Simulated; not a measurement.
# Mo6S12, PBE: a self-consistent calculation at fixed positions

Program: an electronic-structure code (development build), plane waves with its own PAW datasets. The cell is a slab in vacuum. It was generated, and needn't be a real material.

## Input

Lengths are in Å, energies in eV and positions fractional. Keys for the starting density, mixing and convergence are left out.

```yaml
crystal:
  lattice:
    - [12.810155, 0.0, 0.0]
    - [0.447483, -3.202742, 0.0]
    - [0.0, 0.0, 26.15542758]
  atoms:
    - { symbol: Mo, position: [0.249634, 0.39109, 0.35269834] }
    - { symbol: Mo, position: [0.302751, 0.773922, 0.45998836] }
    - { symbol: Mo, position: [0.370881, 0.291059, 0.5664074] }
    - { symbol: Mo, position: [0.818162, 0.035089, 0.44494393] }
    - { symbol: Mo, position: [0.86445, 0.518675, 0.55283578] }
    - { symbol: Mo, position: [0.917725, 0.993558, 0.64730166] }
    - { symbol: S, position: [0.670736, 0.582021, 0.41803843] }
    - { symbol: S, position: [0.719371, 0.060572, 0.52460953] }
    - { symbol: S, position: [0.780475, 0.545321, 0.62777024] }
    - { symbol: S, position: [0.158622, 0.873975, 0.40383214] }
    - { symbol: S, position: [0.22013, 0.332595, 0.5089754] }
    - { symbol: S, position: [0.269388, 0.795721, 0.61303494] }
    - { symbol: S, position: [0.906702, 0.489457, 0.39482247] }
    - { symbol: S, position: [0.95678, 0.026444, 0.49606702] }
    - { symbol: S, position: [0.01932, 0.400395, 0.60461425] }
    - { symbol: S, position: [0.392665, 0.791219, 0.37941965] }
    - { symbol: S, position: [0.462041, 0.232796, 0.48016873] }
    - { symbol: S, position: [0.517936, 0.669991, 0.58912576] }
kpoints:
  mp_grid: { grid: [2, 6, 1], shift: [0.0, 0.5, 0.0] }
magnetization:
  spin_polarized: false
scf:
  occupations: { method: fermi_dirac }
hamiltonian:
  pseudopotentials: { kind: paw }
  xc: pbe
basis:
  ecutwfc: 420
```

## Result

- Free energy: -40565.3540 eV per cell, -2253.6308 eV per atom (its zero depends on the PAW datasets)
- Energy extrapolated to zero smearing: -40565.1769 eV per cell
- Valence electrons: 156
- k-points at the start of the run: 6
- Spin: not polarised

Electrons near each atom are the smooth valence density's integral over a sphere (radii in Å: Mo 1.40, S 1.32). The spheres may overlap, only waves up to 11 Å⁻¹ are summed, and the values aren't ionic charges.

| Atom | Electrons |
|---|---|
| Mo 1 | 12.57 |
| Mo 2 | 12.87 |
| Mo 3 | 12.64 |
| Mo 4 | 12.86 |
| Mo 5 | 12.88 |
| Mo 6 | 12.75 |
| S 7 | 5.12 |
| S 8 | 5.29 |
| S 9 | 5.56 |
| S 10 | 5.53 |
| S 11 | 5.57 |
| S 12 | 5.32 |
| S 13 | 5.34 |
| S 14 | 5.54 |
| S 15 | 5.53 |
| S 16 | 5.33 |
| S 17 | 5.18 |
| S 18 | 5.15 |

Long-wave Fourier components of the smooth valence density, as its integral over the cell times exp(-iG·r), in electrons:

| h k l | d, Å | Re | Im |
|---|---|---|---|
| 0 0 1 | 26.155 | -130 | 3.25 |
| 0 0 2 | 13.078 | 68.3 | -4.45 |
| 1 0 0 | 12.687 | 13.4 | -6.96 |
| 1 0 1 | 11.415 | -24.2 | 12.5 |
| 1 0 -1 | 11.415 | 7.36 | -4.29 |
| 1 0 2 | 9.106 | 15.5 | -6.92 |
| 1 0 -2 | 9.106 | -20.0 | 10.9 |
| 0 0 3 | 8.719 | -7.05 | 2.91 |
| 1 0 3 | 7.185 | 5.21 | -5.44 |
| 1 0 -3 | 7.185 | 14.5 | -7.07 |
| 0 0 4 | 6.539 | -24.8 | 0.35 |
| 2 0 0 | 6.343 | -27.4 | 53.1 |
| 2 0 1 | 6.165 | 12.6 | -28.3 |
| 2 0 -1 | 6.165 | 33.5 | -61.2 |

This state isn't known to be the ground state.
